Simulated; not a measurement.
# FeSi2, LDA with spin-orbit coupling: a self-consistent calculation at fixed positions

Program: an electronic-structure code (development build), plane waves with its own PAW datasets. The cell is a known structure type with other elements put in, at an estimated volume. It was generated, and needn't be a real material.

## Input

Lengths are in Å, energies in eV and positions fractional. Keys for the starting density, mixing and convergence are left out.

```yaml
crystal:
  lattice:
    - [0.0, 2.71159972, 2.71159972]
    - [2.71159972, 0.0, 2.71159972]
    - [2.71159972, 2.71159972, 0.0]
  atoms:
    - { symbol: Fe, position: [0.0, 0.0, 0.0], spin: 4, spin_axis: [0.70711, 0.70711, 0.0] }
    - { symbol: Si, position: [0.25, 0.25, 0.25] }
    - { symbol: Si, position: [0.75, 0.75, 0.75] }
kpoints:
  mp_grid: { grid: [6, 6, 6], shift: [0.0, 0.0, 0.0] }
magnetization:
  noncollinear: true
  spin_orbit: true
scf:
  occupations: { method: fermi_dirac }
hamiltonian:
  pseudopotentials: { kind: paw_fr }
  xc: lda
basis:
  ecutwfc: 420
```

## Result

- Free energy: -5638.6892 eV per cell, -1879.5631 eV per atom (its zero depends on the PAW datasets)
- Energy extrapolated to zero smearing: -5638.6548 eV per cell
- Valence electrons: 24
- k-points at the start of the run: 46
- Spin: spinor wavefunctions, with every site's spin moment under 0.01 μB

Electrons near each atom are the smooth valence density's integral over a sphere (radii in Å: Fe 1.40, Si 1.40). The spheres may overlap, only waves up to 11 Å⁻¹ are summed, and the values aren't ionic charges.

| Atom | Electrons |
|---|---|
| Fe 1 | 16.65 |
| Si 2 | 3.69 |
| Si 3 | 3.69 |

Long-wave Fourier components of the smooth valence density, as the integral over the cell of the density times exp(-iG·r), in electrons:

| h k l | d, Å | Re | Im |
|---|---|---|---|
| 0 0 1 | 3.131 | 11.8 | 0.00 |
| 0 1 0 | 3.131 | 11.8 | 0.00 |
| 1 0 0 | 3.131 | 11.8 | 0.00 |
| 1 1 1 | 3.131 | 11.8 | 0.00 |
| 0 1 1 | 2.712 | 9.33 | 0.00 |
| 1 0 1 | 2.712 | 9.33 | 0.00 |
| 1 1 0 | 2.712 | 9.33 | 0.00 |
| 0 1 -1 | 1.917 | 7.90 | 0.00 |
| 1 0 -1 | 1.917 | 7.90 | 0.00 |
| 1 1 2 | 1.917 | 7.90 | 0.00 |
| 1 -1 0 | 1.917 | 7.90 | 0.00 |
| 1 2 1 | 1.917 | 7.90 | 0.00 |
| 2 1 1 | 1.917 | 7.90 | 0.00 |
| 0 1 2 | 1.635 | 6.55 | 0.00 |

This state isn't known to be the ground state.
